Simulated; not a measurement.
# S4Cr4I4, PBE: a self-consistent calculation at fixed positions

Program: an electronic-structure code (development build), plane waves with its own PAW datasets. The cell is a known structure type with other elements put in, then strained and with its atoms displaced. It was generated, and needn't be a real material.

## Input

Lengths are in Å, energies in eV and positions fractional. Keys for the starting density, mixing and convergence are left out.

```yaml
crystal:
  lattice:
    - [7.604652, -0.192326, -0.001865]
    - [-0.228797, 9.921686, -0.099352]
    - [-0.000914, -0.040921, 3.832442]
  atoms:
    - { symbol: S, position: [0.842298, 0.05946, 0.252136] }
    - { symbol: S, position: [0.161634, 0.943747, 0.743708] }
    - { symbol: S, position: [0.338712, 0.446261, 0.247712] }
    - { symbol: S, position: [0.658317, 0.557628, 0.744278] }
    - { symbol: Cr, position: [0.115443, 0.124616, 0.260443] }
    - { symbol: Cr, position: [0.883756, 0.873766, 0.753273] }
    - { symbol: Cr, position: [0.616648, 0.380385, 0.243195] }
    - { symbol: Cr, position: [0.374739, 0.632837, 0.733526] }
    - { symbol: I, position: [0.513463, 0.825658, 0.259363] }
    - { symbol: I, position: [0.483959, 0.173518, 0.750336] }
    - { symbol: I, position: [0.017877, 0.676135, 0.249471] }
    - { symbol: I, position: [0.980435, 0.322002, 0.752532] }
kpoints:
  mp_grid: { grid: [3, 2, 5], shift: [0.5, 0.0, 0.5] }
magnetization:
  spin_polarized: false
scf:
  occupations: { method: fermi_dirac }
  lower_state_search: "off"
hamiltonian:
  pseudopotentials: { kind: paw }
  xc: pbe
basis:
  ecutwfc: 420
```

## Result

- Free energy: -47166.3071 eV per cell, -3930.5256 eV per atom (its zero depends on the PAW datasets)
- Energy extrapolated to zero smearing: -47165.7883 eV per cell
- Valence electrons: 148
- k-points at the start of the run: 16
- Spin: not polarised

Electrons near each atom are the smooth valence density's integral over a sphere (radii in Å: S 1.32, Cr 1.40, I 1.40). The spheres may overlap, only waves up to 11 Å⁻¹ are summed, and the values aren't ionic charges.

| Atom | Electrons |
|---|---|
| S 1 | 5.30 |
| S 2 | 5.28 |
| S 3 | 5.23 |
| S 4 | 5.22 |
| Cr 5 | 13.10 |
| Cr 6 | 13.04 |
| Cr 7 | 13.02 |
| Cr 8 | 12.97 |
| I 9 | 15.05 |
| I 10 | 15.05 |
| I 11 | 15.04 |
| I 12 | 15.04 |

Long-wave Fourier components of the smooth valence density, as its integral over the cell times exp(-iG·r), in electrons:

| h k l | d, Å | Re | Im |
|---|---|---|---|
| 0 1 0 | 9.911 | 0.61 | 0.84 |
| 1 0 0 | 7.598 | 0.49 | -0.67 |
| 1 -1 0 | 6.176 | 8.08 | 0.08 |
| 1 1 0 | 5.894 | 10.5 | -0.80 |
| 0 2 0 | 4.956 | -19.4 | -0.56 |
| 1 -2 0 | 4.246 | 24.7 | 1.45 |
| 1 2 0 | 4.062 | -25.7 | 0.28 |
| 0 0 1 | 3.832 | -1.87 | 0.01 |
| 2 0 0 | 3.799 | 44.9 | 0.73 |
| 2 -1 0 | 3.606 | 17.7 | 1.45 |
| 0 1 -1 | 3.599 | -7.99 | -2.13 |
| 0 1 1 | 3.549 | 7.07 | -0.51 |
| 2 1 0 | 3.491 | -14.7 | -0.11 |
| 1 0 -1 | 3.423 | 1.00 | 1.25 |

This state isn't known to be the ground state.
